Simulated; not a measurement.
# NaOCN, PBEsol: a self-consistent calculation at fixed positions

Program: an electronic-structure code (development build), plane waves with its own PAW datasets. The cell is strained, with displaced atoms. It was generated, and needn't be a real material.

## Input

Lengths are in Å, energies in eV and positions fractional. Keys for the starting density, mixing and convergence are left out.

```yaml
crystal:
  lattice:
    - [1.22624, -3.330128, -0.004634]
    - [-0.009662, 1.859118, -3.039765]
    - [4.156711, 3.227634, -0.041995]
  atoms:
    - { symbol: Na, position: [0.487289, 0.465818, 0.506656] }
    - { symbol: O, position: [0.930858, 0.135246, 0.760221] }
    - { symbol: C, position: [0.027288, 0.000558, 0.990884] }
    - { symbol: "N", position: [0.083236, 0.91501, 0.226414] }
kpoints:
  mp_grid: { grid: [6, 6, 4], shift: [0.0, 0.5, 0.0] }
magnetization:
  spin_polarized: false
scf:
  occupations: { method: fermi_dirac }
  lower_state_search: "off"
hamiltonian:
  pseudopotentials: { kind: paw }
  xc: pbesol
basis:
  ecutwfc: 420
```

## Result

- Free energy: -2662.6735 eV per cell, -665.6684 eV per atom (its zero depends on the PAW datasets)
- Energy extrapolated to zero smearing: -2662.6735 eV per cell
- Valence electrons: 24
- k-points at the start of the run: 72
- Spin: not polarised

Electrons near each atom are the smooth valence density's integral over a sphere (radii in Å: Na 1.40, O 0.95, C 1.06, N 1.02). The spheres may overlap, only waves up to 11 Å⁻¹ are summed, and the values aren't ionic charges.

| Atom | Electrons |
|---|---|
| Na 1 | 8.38 |
| O 2 | 6.10 |
| C 3 | 5.95 |
| N 4 | 5.42 |

Long-wave Fourier components of the smooth valence density, as its integral over the cell times exp(-iG·r), in electrons:

| h k l | d, Å | Re | Im |
|---|---|---|---|
| 0 0 1 | 4.902 | -3.77 | 1.39 |
| 1 0 0 | 3.047 | 2.59 | -0.78 |
| 0 1 0 | 3.036 | 1.59 | -3.03 |
| 1 -1 -1 | 2.987 | 3.04 | 0.42 |
| 0 1 1 | 2.868 | 14.0 | 1.27 |
| 1 -1 0 | 2.859 | 11.3 | 0.03 |
| 1 0 -1 | 2.817 | 12.5 | -0.82 |
| 0 0 2 | 2.451 | 1.15 | -0.84 |
| 1 0 1 | 2.407 | 5.21 | 0.97 |
| 0 1 -1 | 2.366 | 3.67 | 1.34 |
| 1 -1 -2 | 2.324 | 6.23 | -1.68 |
| 1 -1 1 | 2.152 | -9.22 | 0.50 |
| 0 1 2 | 2.143 | -7.66 | 0.40 |
| 1 0 -2 | 2.096 | -8.46 | -1.28 |

This state isn't known to be the ground state.
